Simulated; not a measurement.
# F12Br2Au2, a composed functional: a self-consistent calculation at fixed positions

Program: an electronic-structure code (development build), plane waves with its own PAW datasets. The cell is a known structure type with other elements put in, at an estimated volume, with no exact symmetry. It was generated, and needn't be a real material.

## Input

Lengths are in Å, energies in eV and positions fractional. Keys for the starting density, mixing and convergence are left out.

```yaml
crystal:
  lattice:
    - [5.41361528, -0.01192388, -0.04178224]
    - [-0.01283657, 5.95104055, 0.08637357]
    - [-1.79257602, 0.13081074, 8.76338789]
  atoms:
    - { symbol: F, position: [0.357503, 0.058308, 0.284484] }
    - { symbol: F, position: [0.650316, 0.55687, 0.706758] }
    - { symbol: F, position: [0.815184, 0.907055, 0.424872] }
    - { symbol: F, position: [0.205924, 0.384605, 0.576898] }
    - { symbol: F, position: [0.7227, 0.45608, 0.373134] }
    - { symbol: F, position: [0.283767, 0.952657, 0.634448] }
    - { symbol: F, position: [0.284436, 0.007863, 0.962434] }
    - { symbol: F, position: [0.693434, 0.518716, 0.055665] }
    - { symbol: F, position: [0.170278, 0.433838, 0.920408] }
    - { symbol: F, position: [0.802343, 0.93737, 0.0727] }
    - { symbol: Br, position: [0.455245, 0.245912, 0.681306] }
    - { symbol: Br, position: [0.558159, 0.760402, 0.331889] }
    - { symbol: Au, position: [0.254974, 0.248097, 0.081763] }
    - { symbol: Au, position: [0.751878, 0.730346, 0.915941] }
    - { symbol: F, position: [0.219504, 0.55431, 0.242255] }
    - { symbol: F, position: [0.751468, 0.054425, 0.763786] }
kpoints:
  mp_grid: { grid: [4, 3, 2], shift: [0.0, 0.0, 0.5] }
magnetization:
  spin_polarized: false
scf:
  occupations: { method: fermi_dirac, width: 0.1054 }
  lower_state_search: "off"
hamiltonian:
  pseudopotentials: { kind: paw }
  xc:
    exchange: { pbe: { weight: 1.0, kappa: 1.101, mu: 0.197 } }
    correlation: pbe
basis:
  ecutwfc: 420
```

## Result

- Free energy: -41452.9135 eV per cell, -2590.8071 eV per atom (its zero depends on the PAW datasets)
- Energy extrapolated to zero smearing: -41452.9100 eV per cell
- Valence electrons: 136
- k-points at the start of the run: 12
- Spin: not polarised

Electrons near each atom are the smooth valence density's integral over a sphere (radii in Å: F 0.96, Br 1.40, Au 1.40). The spheres may overlap, only waves up to 11 Å⁻¹ are summed, and the values aren't ionic charges.

| Atom | Electrons |
|---|---|
| F 1 | 6.64 |
| F 2 | 6.61 |
| F 3 | 6.69 |
| F 4 | 6.74 |
| F 5 | 6.55 |
| F 6 | 6.57 |
| F 7 | 6.70 |
| F 8 | 6.72 |
| F 9 | 6.77 |
| F 10 | 6.68 |
| Br 11 | 6.80 |
| Br 12 | 6.47 |
| Au 13 | 18.28 |
| Au 14 | 18.08 |
| F 15 | 6.57 |
| F 16 | 6.64 |

Long-wave Fourier components of the smooth valence density, as its integral over the cell times exp(-iG·r), in electrons:

| h k l | d, Å | Re | Im |
|---|---|---|---|
| 0 0 1 | 8.746 | 26.4 | 0.12 |
| 0 1 0 | 5.949 | -0.78 | -0.46 |
| 1 0 0 | 5.295 | -12.6 | 0.64 |
| 1 0 -1 | 5.015 | 16.3 | 0.02 |
| 0 1 1 | 4.987 | -4.45 | 2.19 |
| 0 1 -1 | 4.854 | 2.62 | -1.76 |
| 0 0 2 | 4.373 | 10.4 | -0.47 |
| 1 0 1 | 4.163 | -6.81 | -0.73 |
| 1 1 0 | 3.959 | -39.3 | -2.67 |
| 1 -1 0 | 3.952 | 37.0 | -4.06 |
| 1 -1 -1 | 3.863 | 20.5 | -2.64 |
| 1 1 -1 | 3.806 | -22.9 | -2.35 |
| 1 0 -2 | 3.780 | 39.2 | -2.90 |
| 0 1 2 | 3.573 | -23.5 | -0.88 |

This state isn't known to be the ground state.
